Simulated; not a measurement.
# TaAs2Re, PBE: a self-consistent calculation at fixed positions

Program: an electronic-structure code (development build), plane waves with its own PAW datasets. The cell is a known structure type with other elements put in, at an estimated volume. It was generated, and needn't be a real material.

## Input

Lengths are in Å, energies in eV and positions fractional. Keys for the starting density, mixing and convergence are left out.

```yaml
crystal:
  lattice:
    - [3.1417, 0.0, 0.0]
    - [-1.57085, 2.720794, 0.0]
    - [0.0, 0.0, 8.539213]
  atoms:
    - { symbol: Ta, position: [0.3333, 0.6667, 0.5] }
    - { symbol: As, position: [0.0, 0.0, 0.31] }
    - { symbol: As, position: [0.0, 0.0, 0.69] }
    - { symbol: Re, position: [0.0, 0.0, 0.0] }
kpoints:
  mp_grid: { grid: [7, 7, 2], shift: [0.0, 0.0, 0.5] }
magnetization:
  spin_polarized: false
scf:
  occupations: { method: gaussian, width: 0.0603 }
  lower_state_search: "off"
hamiltonian:
  pseudopotentials: { kind: paw }
  xc: pbe
basis:
  ecutwfc: 420
```

## Result

- Free energy: -30509.2712 eV per cell, -7627.3178 eV per atom (its zero depends on the PAW datasets)
- Energy extrapolated to zero smearing: -30509.2652 eV per cell
- Valence electrons: 58
- k-points at the start of the run: 16
- Spin: not polarised

Electrons near each atom are the smooth valence density's integral over a sphere (radii in Å: Ta 1.40, As 1.40, Re 1.40). The spheres may overlap, only waves up to 11 Å⁻¹ are summed, and the values aren't ionic charges.

| Atom | Electrons |
|---|---|
| Ta 1 | 11.95 |
| As 2 | 14.55 |
| As 3 | 14.55 |
| Re 4 | 13.12 |

Long-wave Fourier components of the smooth valence density, as its integral over the cell times exp(-iG·r), in electrons:

| h k l | d, Å | Re | Im |
|---|---|---|---|
| 0 0 1 | 8.539 | -8.43 | 0.00 |
| 0 0 2 | 4.270 | 2.41 | 0.00 |
| 0 0 3 | 2.846 | 19.1 | 0.00 |
| 0 1 0 | 2.721 | 23.0 | 5.13 |
| 1 0 0 | 2.721 | 23.0 | -5.13 |
| 1 -1 0 | 2.721 | 23.0 | 5.13 |
| 0 1 1 | 2.592 | 2.86 | -4.76 |
| 0 1 -1 | 2.592 | 2.86 | -4.76 |
| 1 0 1 | 2.592 | 2.86 | 4.76 |
| 1 0 -1 | 2.592 | 2.86 | 4.76 |
| 1 -1 1 | 2.592 | 2.86 | -4.76 |
| 1 -1 -1 | 2.592 | 2.86 | -4.76 |
| 0 1 2 | 2.295 | -8.42 | 3.86 |
| 0 1 -2 | 2.295 | -8.42 | 3.86 |

This state isn't known to be the ground state.
